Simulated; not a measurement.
# Pd4Li8O8, a composed functional: a self-consistent calculation at fixed positions

Program: an electronic-structure code (development build), plane waves with its own PAW datasets. The cell is strained, with displaced atoms. It was generated, and needn't be a real material.

## Input

Lengths are in Å, energies in eV and positions fractional. Keys for the starting density, mixing and convergence are left out.

```yaml
crystal:
  lattice:
    - [-0.028492, 5.860984, -0.02801]
    - [5.504356, -1.514127, 4.819228]
    - [1.73742, 1.478309, -4.713832]
  atoms:
    - { symbol: Pd, position: [0.996655, 0.994774, 0.990077] }
    - { symbol: Pd, position: [0.000559, 0.504825, 0.530182] }
    - { symbol: Pd, position: [0.520661, 0.993338, 0.965413] }
    - { symbol: Pd, position: [0.520519, 0.523485, 0.500348] }
    - { symbol: Li, position: [0.166454, 0.130047, 0.646129] }
    - { symbol: Li, position: [0.1374, 0.660535, 0.080767] }
    - { symbol: Li, position: [0.669175, 0.14764, 0.615588] }
    - { symbol: Li, position: [0.618399, 0.627993, 0.093374] }
    - { symbol: Li, position: [0.364885, 0.35009, 0.867292] }
    - { symbol: Li, position: [0.376861, 0.865833, 0.382352] }
    - { symbol: Li, position: [0.879976, 0.383348, 0.913876] }
    - { symbol: Li, position: [0.880254, 0.866514, 0.414219] }
    - { symbol: O, position: [0.331951, 0.067506, 0.755672] }
    - { symbol: O, position: [0.30997, 0.554007, 0.250131] }
    - { symbol: O, position: [0.830335, 0.061789, 0.76047] }
    - { symbol: O, position: [0.807622, 0.569672, 0.265732] }
    - { symbol: O, position: [0.16328, 0.410688, 0.723674] }
    - { symbol: O, position: [0.194955, 0.933955, 0.241949] }
    - { symbol: O, position: [0.690588, 0.436742, 0.725216] }
    - { symbol: O, position: [0.660816, 0.946534, 0.238777] }
kpoints:
  mp_grid: { grid: [3, 3, 4], shift: [0.0, 0.5, 0.0] }
magnetization:
  spin_polarized: false
scf:
  occupations: { method: gaussian, width: 0.2077 }
  lower_state_search: "off"
hamiltonian:
  pseudopotentials: { kind: paw }
  xc:
    exchange: { pbe: { weight: 1.0, kappa: 0.758, mu: 0.1762 } }
    correlation: pbe
basis:
  ecutwfc: 420
```

## Result

- Free energy: -33900.0852 eV per cell, -1695.0043 eV per atom (its zero depends on the PAW datasets)
- Energy extrapolated to zero smearing: -33900.0852 eV per cell
- Valence electrons: 144
- k-points at the start of the run: 19
- Spin: not polarised

Electrons near each atom are the smooth valence density's integral over a sphere (radii in Å: Pd 1.40, Li 1.40, O 0.95). The spheres may overlap, only waves up to 11 Å⁻¹ are summed, and the values aren't ionic charges.

| Atom | Electrons |
|---|---|
| Pd 1 | 17.46 |
| Pd 2 | 17.73 |
| Pd 3 | 17.73 |
| Pd 4 | 17.65 |
| Li 5 | 5.70 |
| Li 6 | 3.82 |
| Li 7 | 4.46 |
| Li 8 | 4.37 |
| Li 9 | 4.34 |
| Li 10 | 4.98 |
| Li 11 | 4.84 |
| Li 12 | 4.10 |
| O 13 | 5.77 |
| O 14 | 5.66 |
| O 15 | 5.79 |
| O 16 | 5.77 |
| O 17 | 5.73 |
| O 18 | 5.68 |
| O 19 | 5.77 |
| O 20 | 5.70 |

Long-wave Fourier components of the smooth valence density, as the integral over the cell of the density times exp(-iG·r), in electrons:

| h k l | d, Å | Re | Im |
|---|---|---|---|
| 0 1 0 | 6.827 | 0.78 | 3.00 |
| 1 0 0 | 5.584 | -0.07 | 3.77 |
| 0 1 -1 | 4.732 | 26.5 | -2.39 |
| 0 0 1 | 4.691 | -0.54 | 7.93 |
| 1 -1 0 | 4.577 | -0.65 | 1.37 |
| 1 -1 1 | 4.314 | -0.49 | 0.00 |
| 1 1 0 | 4.106 | -2.13 | -3.10 |
| 1 0 1 | 4.072 | -0.46 | 2.25 |
| 0 2 0 | 3.413 | 73.1 | -1.75 |
| 0 2 -1 | 3.394 | -0.02 | 0.69 |
| 0 1 1 | 3.349 | 66.0 | 0.79 |
| 1 -2 1 | 3.332 | -0.25 | 7.88 |
| 1 0 -1 | 3.249 | 1.16 | -2.79 |
| 1 1 -1 | 3.166 | 0.89 | 9.59 |

This state isn't known to be the ground state.
